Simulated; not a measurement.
# Ag4Be8, LDA: a self-consistent calculation at fixed positions

Program: an electronic-structure code (development build), plane waves with its own PAW datasets. The cell is strained, with displaced atoms. It was generated, and needn't be a real material.

## Input

Lengths are in Å, energies in eV and positions fractional. Keys for the starting density, mixing and convergence are left out.

```yaml
crystal:
  lattice:
    - [-3.234228, 6.345334, 3.316937]
    - [3.029914, -0.005949, 3.124521]
    - [3.115311, 3.158882, -0.091346]
  atoms:
    - { symbol: Ag, position: [0.991368, 0.971966, 0.033472] }
    - { symbol: Ag, position: [0.526781, 0.472209, 0.996951] }
    - { symbol: Ag, position: [0.123837, 0.424186, 0.274123] }
    - { symbol: Ag, position: [0.631133, 0.875129, 0.211363] }
    - { symbol: Be, position: [0.332686, 0.967539, 0.541746] }
    - { symbol: Be, position: [0.810351, 0.450566, 0.597661] }
    - { symbol: Be, position: [0.072991, 0.623709, 0.695377] }
    - { symbol: Be, position: [0.545902, 0.156586, 0.665549] }
    - { symbol: Be, position: [0.284781, 0.989389, 0.099792] }
    - { symbol: Be, position: [0.819713, 0.462865, 0.143794] }
    - { symbol: Be, position: [0.341418, 0.446422, 0.658863] }
    - { symbol: Be, position: [0.801671, 0.025759, 0.540371] }
kpoints:
  mp_grid: { grid: [3, 5, 5], shift: [0.0, 0.0, 0.0] }
magnetization:
  spin_polarized: false
scf:
  occupations: { method: tetrahedron }
  lower_state_search: "off"
hamiltonian:
  pseudopotentials: { kind: paw }
  xc: lda
basis:
  ecutwfc: 420
```

## Result

- Free energy: -30535.8848 eV per cell, -2544.6571 eV per atom (its zero depends on the PAW datasets)
- Valence electrons: 92
- k-points at the start of the run: 38
- Spin: not polarised

Electrons near each atom are the smooth valence density's integral over a sphere (radii in Å: Ag 1.40, Be 1.31). The spheres may overlap, only waves up to 11 Å⁻¹ are summed, and the values aren't ionic charges.

| Atom | Electrons |
|---|---|
| Ag 1 | 18.48 |
| Ag 2 | 18.47 |
| Ag 3 | 18.44 |
| Ag 4 | 18.50 |
| Be 5 | 2.16 |
| Be 6 | 2.30 |
| Be 7 | 2.10 |
| Be 8 | 2.31 |
| Be 9 | 2.21 |
| Be 10 | 2.42 |
| Be 11 | 2.27 |
| Be 12 | 2.29 |

Long-wave Fourier components of the smooth valence density, as its integral over the cell times exp(-iG·r), in electrons:

| h k l | d, Å | Re | Im |
|---|---|---|---|
| 1 0 0 | 7.478 | 0.46 | 4.38 |
| 1 0 1 | 3.833 | -2.76 | 2.21 |
| 0 1 0 | 3.799 | -2.72 | 2.67 |
| 2 0 0 | 3.739 | 24.6 | -29.2 |
| 0 0 1 | 3.722 | 27.2 | -28.7 |
| 0 1 1 | 3.715 | 7.93 | 2.64 |
| 1 -1 0 | 3.591 | 20.8 | 18.7 |
| 1 1 1 | 3.581 | 28.3 | 25.4 |
| 1 1 0 | 3.214 | -0.20 | 7.43 |
| 2 0 1 | 3.167 | 0.24 | -5.71 |
| 1 -1 -1 | 3.120 | 1.86 | -5.77 |
| 1 0 -1 | 2.987 | -3.95 | 9.71 |
| 2 1 1 | 2.896 | 4.58 | -3.13 |
| 2 -1 0 | 2.868 | -2.96 | 7.86 |

This state isn't known to be the ground state.
